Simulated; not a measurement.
# Ca2Al2F8O4, a composed functional: a self-consistent calculation at fixed positions

Program: an electronic-structure code (development build), plane waves with its own PAW datasets. The cell is disordered. It was generated, and needn't be a real material.

## Input

Lengths are in Å, energies in eV and positions fractional. Keys for the starting density, mixing and convergence are left out.

```yaml
crystal:
  lattice:
    - [5.957135, -0.255507, -1.295737]
    - [1.143236, 5.525587, 0.655888]
    - [0.844075, -1.764857, 6.332094]
  atoms:
    - { symbol: Ca, position: [0.443338, 0.577693, 0.992666] }
    - { symbol: Ca, position: [0.469125, 0.130608, 0.314852] }
    - { symbol: Al, position: [0.123971, 0.893933, 0.709008] }
    - { symbol: Al, position: [0.95527, 0.436932, 0.444951] }
    - { symbol: F, position: [0.308763, 0.52504, 0.578801] }
    - { symbol: F, position: [0.90339, 0.549528, 0.110718] }
    - { symbol: F, position: [0.232746, 0.256115, 0.666104] }
    - { symbol: F, position: [0.883031, 0.677911, 0.85789] }
    - { symbol: F, position: [0.848663, 0.812314, 0.337933] }
    - { symbol: F, position: [0.063342, 0.24075, 0.037571] }
    - { symbol: F, position: [0.055791, 0.027183, 0.382071] }
    - { symbol: F, position: [0.779202, 0.076759, 0.62315] }
    - { symbol: O, position: [0.262079, 0.735274, 0.374289] }
    - { symbol: O, position: [0.865671, 0.0005, 0.071362] }
    - { symbol: O, position: [0.616148, 0.837058, 0.713419] }
    - { symbol: O, position: [0.627721, 0.458409, 0.622509] }
kpoints:
  mp_grid: { grid: [3, 3, 3], shift: [0.0, 0.5, 0.0] }
magnetization:
  spin_polarized: false
scf:
  occupations: { method: methfessel_paxton, width: 0.0105 }
  lower_state_search: "off"
hamiltonian:
  pseudopotentials: { kind: paw }
  xc: { exchange: r2scan, correlation: pbe }
total_charge: 1
basis:
  ecutwfc: 500
```

## Result

- Free energy: -13453.8298 eV per cell, -840.8644 eV per atom (its zero depends on the PAW datasets)
- Energy extrapolated to zero smearing: -13453.8297 eV per cell
- Valence electrons: 105
- k-points at the start of the run: 14
- Spin: not polarised

Electrons near each atom are the smooth valence density's integral over a sphere (radii in Å: Ca 1.40, Al 1.40, F 0.96, O 0.95). The spheres may overlap, only waves up to 11 Å⁻¹ are summed, and the values aren't ionic charges.

| Atom | Electrons |
|---|---|
| Ca 1 | 8.11 |
| Ca 2 | 8.13 |
| Al 3 | 1.28 |
| Al 4 | 1.24 |
| F 5 | 6.64 |
| F 6 | 6.59 |
| F 7 | 6.69 |
| F 8 | 6.56 |
| F 9 | 6.62 |
| F 10 | 6.55 |
| F 11 | 6.64 |
| F 12 | 6.60 |
| O 13 | 5.33 |
| O 14 | 5.17 |
| O 15 | 5.18 |
| O 16 | 5.31 |

Long-wave Fourier components of the smooth valence density, as its integral over the cell times exp(-iG·r), in electrons:

| h k l | d, Å | Re | Im |
|---|---|---|---|
| 0 0 1 | 6.568 | -8.23 | -0.14 |
| 1 0 0 | 6.041 | 8.84 | 3.99 |
| 0 1 0 | 5.594 | 0.22 | 4.81 |
| 1 0 -1 | 4.566 | 12.4 | 16.6 |
| 0 1 -1 | 4.524 | -11.2 | 13.2 |
| 1 1 0 | 4.385 | -1.42 | 8.68 |
| 1 0 1 | 4.335 | 6.09 | -1.61 |
| 0 1 1 | 4.035 | -7.67 | -7.45 |
| 1 1 -1 | 3.884 | -9.05 | -7.45 |
| 1 -1 0 | 3.872 | 19.8 | 8.68 |
| 1 1 1 | 3.448 | -6.93 | -12.7 |
| 1 -1 1 | 3.405 | -9.68 | 7.63 |
| 0 0 2 | 3.284 | 3.75 | -7.68 |
| 1 -1 -1 | 3.269 | 10.8 | -4.80 |

This state isn't known to be the ground state.
